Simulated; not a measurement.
# Hf, PBE: a self-consistent calculation at fixed positions

Program: an electronic-structure code (development build), plane waves with its own PAW datasets. The system is an isolated atom, molecule or cluster in a periodic box.

## Input

Lengths are in Å, energies in eV and positions fractional. Keys for the starting density, mixing and convergence are left out.

```yaml
crystal:
  lattice:
    - [10.011948, 0.0, 0.0]
    - [0.0, 10.011948, 0.0]
    - [0.0, 0.0, 10.011948]
  atoms:
    - { symbol: Hf, position: [0.5, 0.5, 0.5], spin: 2.0 }
kpoints:
  mp_grid: { grid: [1, 1, 1], shift: [0.0, 0.0, 0.0] }
magnetization:
  spin_polarized: true
scf:
  occupations: { method: gaussian, width: 0.0844 }
hamiltonian:
  pseudopotentials: { kind: paw }
  xc: pbe
basis:
  ecutwfc: 420
```

## Result

- Free energy: -15714.9660 eV per cell, -15714.9660 eV per atom (its zero depends on the PAW datasets)
- Energy extrapolated to zero smearing: -15714.9660 eV per cell
- Valence electrons: 26
- k-points at the start of the run: 1
- Spin: collinear
- Total spin moment of the cell: about 2.0 μB

Electrons near each atom are the smooth valence density's integral over a sphere (radii in Å: Hf 1.40). The spheres may overlap, only waves up to 11 Å⁻¹ are summed, and the values aren't ionic charges. The spin moments are the program's own, from other spheres that don't overlap.

| Atom | Electrons | Spin moment, μB |
|---|---|---|
| Hf 1 | 23.69 | 2.00 |

Long-wave Fourier components of the smooth valence density, as its integral over the cell times exp(-iG·r), in electrons:

| h k l | d, Å | Re | Im |
|---|---|---|---|
| 0 0 1 | 10.012 | -24.8 | 0.00 |
| 0 1 0 | 10.012 | -24.8 | 0.00 |
| 1 0 0 | 10.012 | -24.8 | 0.00 |
| 0 1 1 | 7.080 | 23.7 | 0.00 |
| 0 1 -1 | 7.080 | 23.7 | 0.00 |
| 1 0 1 | 7.080 | 23.7 | 0.00 |
| 1 0 -1 | 7.080 | 23.7 | 0.00 |
| 1 1 0 | 7.080 | 23.7 | 0.00 |
| 1 -1 0 | 7.080 | 23.7 | 0.00 |
| 1 1 1 | 5.780 | -22.7 | 0.00 |
| 1 1 -1 | 5.780 | -22.7 | 0.00 |
| 1 -1 1 | 5.780 | -22.7 | 0.00 |
| 1 -1 -1 | 5.780 | -22.7 | 0.00 |
| 0 0 2 | 5.006 | 21.9 | 0.00 |

This state isn't known to be the ground state.
